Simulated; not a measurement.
# PdCs2Hg6, a composed functional: a self-consistent calculation at fixed positions

Program: an electronic-structure code (development build), plane waves with its own PAW datasets. The cell is a known structure type with other elements put in, at an estimated volume. It was generated, and needn't be a real material.

## Input

Lengths are in Å, energies in eV and positions fractional. Keys for the starting density, mixing and convergence are left out.

```yaml
crystal:
  lattice:
    - [-4.02428206, 4.02428206, 4.13757276]
    - [4.02428206, -4.02428206, 4.13757276]
    - [4.02428206, 4.02428206, -4.13757276]
  atoms:
    - { symbol: Pd, position: [0.0, 0.0, 0.0] }
    - { symbol: Cs, position: [0.75, 0.25, 0.5] }
    - { symbol: Cs, position: [0.25, 0.75, 0.5] }
    - { symbol: Hg, position: [0.79379, 0.79379, 0.58758] }
    - { symbol: Hg, position: [0.79379, 0.20621, 0.0] }
    - { symbol: Hg, position: [0.20621, 0.20621, 0.41242] }
    - { symbol: Hg, position: [0.20621, 0.79379, 0.0] }
    - { symbol: Hg, position: [0.65006, 0.65006, 0.0] }
    - { symbol: Hg, position: [0.34994, 0.34994, 0.0] }
kpoints:
  mp_grid: { grid: [3, 3, 3], shift: [0.5, 0.5, 0.5] }
magnetization:
  spin_polarized: false
scf:
  occupations: { method: fermi_dirac, width: 0.0434 }
  lower_state_search: "off"
hamiltonian:
  pseudopotentials: { kind: paw }
  xc:
    exchange: { pbe: { weight: 1.0, kappa: 0.465, mu: 0.2706 } }
    correlation: lda
basis:
  ecutwfc: 420
```

## Result

- Free energy: -102346.6059 eV per cell, -11371.8451 eV per atom (its zero depends on the PAW datasets)
- Energy extrapolated to zero smearing: -102346.5824 eV per cell
- Valence electrons: 156
- k-points at the start of the run: 6
- Spin: not polarised

Electrons near each atom are the smooth valence density's integral over a sphere (radii in Å: Pd 1.40, Cs 1.40, Hg 1.40). The spheres may overlap, only waves up to 11 Å⁻¹ are summed, and the values aren't ionic charges.

| Atom | Electrons |
|---|---|
| Pd 1 | 18.03 |
| Cs 2 | 6.72 |
| Cs 3 | 6.72 |
| Hg 4 | 18.76 |
| Hg 5 | 18.76 |
| Hg 6 | 18.76 |
| Hg 7 | 18.76 |
| Hg 8 | 18.66 |
| Hg 9 | 18.66 |

Long-wave Fourier components of the smooth valence density, as its integral over the cell times exp(-iG·r), in electrons:

| h k l | d, Å | Re | Im |
|---|---|---|---|
| 0 1 0 | 5.770 | 14.3 | 0.00 |
| 0 1 -1 | 5.770 | 14.3 | 0.00 |
| 1 0 0 | 5.770 | 14.3 | 0.00 |
| 1 0 -1 | 5.770 | 14.3 | 0.00 |
| 0 0 1 | 5.691 | 43.2 | 0.00 |
| 1 -1 0 | 5.691 | 43.2 | 0.00 |
| 1 1 -1 | 4.138 | 56.7 | 0.00 |
| 1 -1 1 | 4.024 | 1.89 | 0.00 |
| 1 -1 -1 | 4.024 | 1.89 | 0.00 |
| 0 2 -1 | 3.347 | 15.5 | 0.00 |
| 1 1 0 | 3.347 | 15.5 | 0.00 |
| 1 1 -2 | 3.347 | 15.5 | 0.00 |
| 2 0 -1 | 3.347 | 15.5 | 0.00 |
| 0 1 1 | 3.301 | -15.7 | 0.00 |

This state isn't known to be the ground state.
